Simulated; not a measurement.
# F6CaPb, a composed functional: a self-consistent calculation at fixed positions

Program: an electronic-structure code (development build), plane waves with its own PAW datasets. The cell matches entry 1537423 of the Crystallography Open Database, at 0.975 times its volume per atom.

## Input

Lengths are in Å, energies in eV and positions fractional. Keys for the starting density, mixing and convergence are left out.

```yaml
crystal:
  lattice:
    - [0.0, 4.201602, 4.201602]
    - [4.201602, 0.0, 4.201602]
    - [4.201602, 4.201602, 0.0]
  atoms:
    - { symbol: F, position: [0.75, 0.25, 0.25] }
    - { symbol: F, position: [0.25, 0.75, 0.25] }
    - { symbol: F, position: [0.25, 0.75, 0.75] }
    - { symbol: F, position: [0.75, 0.25, 0.75] }
    - { symbol: F, position: [0.25, 0.25, 0.75] }
    - { symbol: F, position: [0.75, 0.75, 0.25] }
    - { symbol: Ca, position: [0.5, 0.5, 0.5] }
    - { symbol: Pb, position: [0.0, 0.0, 0.0] }
kpoints:
  mp_grid: { grid: [4, 4, 4], shift: [0.0, 0.0, 0.0] }
magnetization:
  spin_polarized: false
scf:
  occupations: { method: fermi_dirac }
  lower_state_search: "off"
hamiltonian:
  pseudopotentials: { kind: paw }
  xc: { exchange: r2scan, correlation: pbe }
basis:
  ecutwfc: 500
```

## Result

- Free energy: -18604.9476 eV per cell, -2325.6185 eV per atom (its zero depends on the PAW datasets)
- Energy extrapolated to zero smearing: -18604.9476 eV per cell
- Valence electrons: 66
- k-points at the start of the run: 8
- Spin: not polarised

Electrons near each atom are the smooth valence density's integral over a sphere (radii in Å: F 0.96, Ca 1.40, Pb 1.40). The spheres may overlap, only waves up to 11 Å⁻¹ are summed, and the values aren't ionic charges.

| Atom | Electrons |
|---|---|
| F 1 | 6.76 |
| F 2 | 6.76 |
| F 3 | 6.76 |
| F 4 | 6.76 |
| F 5 | 6.76 |
| F 6 | 6.76 |
| Ca 7 | 8.97 |
| Pb 8 | 11.99 |

Long-wave Fourier components of the smooth valence density, as its integral over the cell times exp(-iG·r), in electrons:

| h k l | d, Å | Re | Im |
|---|---|---|---|
| 0 0 1 | 4.852 | 2.71 | 0.00 |
| 0 1 0 | 4.852 | 2.71 | 0.00 |
| 1 0 0 | 4.852 | 2.71 | 0.00 |
| 1 1 1 | 4.852 | 2.71 | 0.00 |
| 0 1 1 | 4.202 | 29.0 | 0.00 |
| 1 0 1 | 4.202 | 29.0 | 0.00 |
| 1 1 0 | 4.202 | 29.0 | 0.00 |
| 0 1 -1 | 2.971 | 1.88 | 0.00 |
| 1 0 -1 | 2.971 | 1.88 | 0.00 |
| 1 1 2 | 2.971 | 1.88 | 0.00 |
| 1 2 1 | 2.971 | 1.88 | 0.00 |
| 1 -1 0 | 2.971 | 1.88 | 0.00 |
| 2 1 1 | 2.971 | 1.88 | 0.00 |
| 0 1 2 | 2.534 | 1.35 | 0.00 |

This state isn't known to be the ground state.
